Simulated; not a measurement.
# S2CuSc, PBE: a self-consistent calculation at fixed positions

Program: an electronic-structure code (development build), plane waves with its own PAW datasets. The cell matches entry 1527295 of the Crystallography Open Database, at 0.976 times its volume per atom.

## Input

Lengths are in Å, energies in eV and positions fractional. Keys for the starting density, mixing and convergence are left out.

```yaml
crystal:
  lattice:
    - [3.7027838, 0.0, 0.0]
    - [-1.8513919, 3.20670222, 0.0]
    - [0.0, 0.0, 6.04815461]
  atoms:
    - { symbol: S, position: [0.3333, 0.6667, 0.776] }
    - { symbol: S, position: [0.6667, 0.3333, 0.2542] }
    - { symbol: Cu, position: [0.3333, 0.6667, 0.4126], spin: 1, spin_axis: [1.0, 0.0, 0.0] }
    - { symbol: Sc, position: [0.0, 0.0, 0.0] }
kpoints:
  mp_grid: { grid: [6, 6, 3], shift: [0.0, 0.0, 0.0] }
magnetization:
  noncollinear: true
  spin_orbit: false
  spin_spiral: { q: [-0.341, 0.149, -0.124] }
scf:
  occupations: { method: gaussian, width: 0.036 }
hamiltonian:
  pseudopotentials: { kind: paw }
  xc: pbe
basis:
  ecutwfc: 420
```

## Result

- Free energy: -10570.2612 eV per cell, -2642.5653 eV per atom (its zero depends on the PAW datasets)
- Energy extrapolated to zero smearing: -10570.2612 eV per cell
- Valence electrons: 42
- k-points at the start of the run: 56
- Spin: spinor wavefunctions, with every site's spin moment under 0.01 μB

Electrons near each atom are the smooth valence density's integral over a sphere (radii in Å: S 1.32, Cu 1.40, Sc 1.40). The spheres may overlap, only waves up to 11 Å⁻¹ are summed, and the values aren't ionic charges.

| Atom | Electrons |
|---|---|
| S 1 | 5.53 |
| S 2 | 5.54 |
| Cu 3 | 18.80 |
| Sc 4 | 9.63 |

Long-wave Fourier components of the smooth valence density, as its integral over the cell times exp(-iG·r), in electrons:

| h k l | d, Å | Re | Im |
|---|---|---|---|
| 0 0 1 | 6.048 | -5.11 | -9.17 |
| 1 -1 0 | 3.207 | -3.84 | 13.0 |
| 1 0 0 | 3.207 | -3.82 | -13.0 |
| 0 1 0 | 3.207 | -3.82 | 13.0 |
| 0 0 2 | 3.024 | 7.78 | 14.0 |
| 1 -1 1 | 2.833 | 14.1 | -6.35 |
| 1 -1 -1 | 2.833 | 9.53 | -13.8 |
| 1 0 1 | 2.833 | 9.52 | 13.8 |
| 1 0 -1 | 2.833 | 14.1 | 6.36 |
| 0 1 1 | 2.833 | 14.1 | -6.36 |
| 0 1 -1 | 2.833 | 9.52 | -13.8 |
| 1 -1 2 | 2.200 | -6.80 | -0.80 |
| 1 -1 -2 | 2.200 | 12.8 | 10.6 |
| 1 0 2 | 2.200 | 12.8 | -10.5 |

This state isn't known to be the ground state.
